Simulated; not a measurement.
# Gd2Sb2, r2SCAN +U: a self-consistent calculation at fixed positions

Program: an electronic-structure code (development build), plane waves with its own PAW datasets. The cell is a known structure type with other elements put in, at an estimated volume. It was generated, and needn't be a real material.

## Input

Lengths are in Å, energies in eV and positions fractional. Keys for the starting density, mixing and convergence are left out.

```yaml
crystal:
  lattice:
    - [6.23170247, 3.11585123, 3.11585123]
    - [3.11585123, 6.23170247, 3.11585123]
    - [3.11585123, 3.11585123, 6.23170247]
  atoms:
    - { symbol: Gd, position: [0.0, 0.0, 0.0], spin: 7.0 }
    - { symbol: Gd, position: [0.5, 0.5, 0.5], spin: -7.0 }
    - { symbol: Sb, position: [0.25, 0.25, 0.25] }
    - { symbol: Sb, position: [0.75, 0.75, 0.75] }
kpoints:
  mp_grid: { grid: [5, 5, 5], shift: [0.0, 0.0, 0.0] }
magnetization:
  spin_polarized: true
scf:
  occupations: { method: fermi_dirac, width: 0.0268 }
hamiltonian:
  pseudopotentials: { kind: paw }
  xc: r2scan
  hubbard:
    projectors: all-electron-ortho-atomic
    sites: [{ species: Gd, l: f, u_eff: 3.11 }]
basis:
  ecutwfc: 500
```

## Result

- Free energy: -31695.9459 eV per cell, -7923.9865 eV per atom (its zero depends on the PAW datasets)
- Energy extrapolated to zero smearing: -31695.9454 eV per cell
- Valence electrons: 66
- k-points at the start of the run: 19
- Spin: collinear
- Total spin moment of the cell: about 0.0 μB

Electrons near each atom are the smooth valence density's integral over a sphere (radii in Å: Gd 1.40, Sb 1.40). The spheres may overlap, only waves up to 11 Å⁻¹ are summed, and the values aren't ionic charges. The spin moments are the program's own, from other spheres that don't overlap.

| Atom | Electrons | Spin moment, μB |
|---|---|---|
| Gd 1 | 15.62 | 7.12 |
| Gd 2 | 15.62 | -7.12 |
| Sb 3 | 13.34 | 0.00 |
| Sb 4 | 13.34 | 0.00 |

Long-wave Fourier components of the smooth valence density, as its integral over the cell times exp(-iG·r), in electrons:

| h k l | d, Å | Re | Im |
|---|---|---|---|
| 0 1 1 | 3.598 | 3.17 | 0.00 |
| 1 0 1 | 3.598 | 3.17 | 0.00 |
| 1 1 0 | 3.598 | 3.17 | 0.00 |
| 2 2 2 | 3.598 | 3.18 | 0.00 |
| 1 1 2 | 3.116 | 39.7 | 0.00 |
| 1 2 1 | 3.116 | 39.7 | 0.00 |
| 2 1 1 | 3.116 | 39.7 | 0.00 |
| 0 1 -1 | 2.203 | 27.9 | 0.00 |
| 1 0 -1 | 2.203 | 27.9 | 0.00 |
| 1 -1 0 | 2.203 | 27.9 | 0.00 |
| 2 3 3 | 2.203 | 27.9 | 0.00 |
| 3 2 3 | 2.203 | 27.9 | 0.00 |
| 3 3 2 | 2.203 | 27.9 | 0.00 |
| 0 0 2 | 1.879 | 1.14 | 0.00 |

This state isn't known to be the ground state.
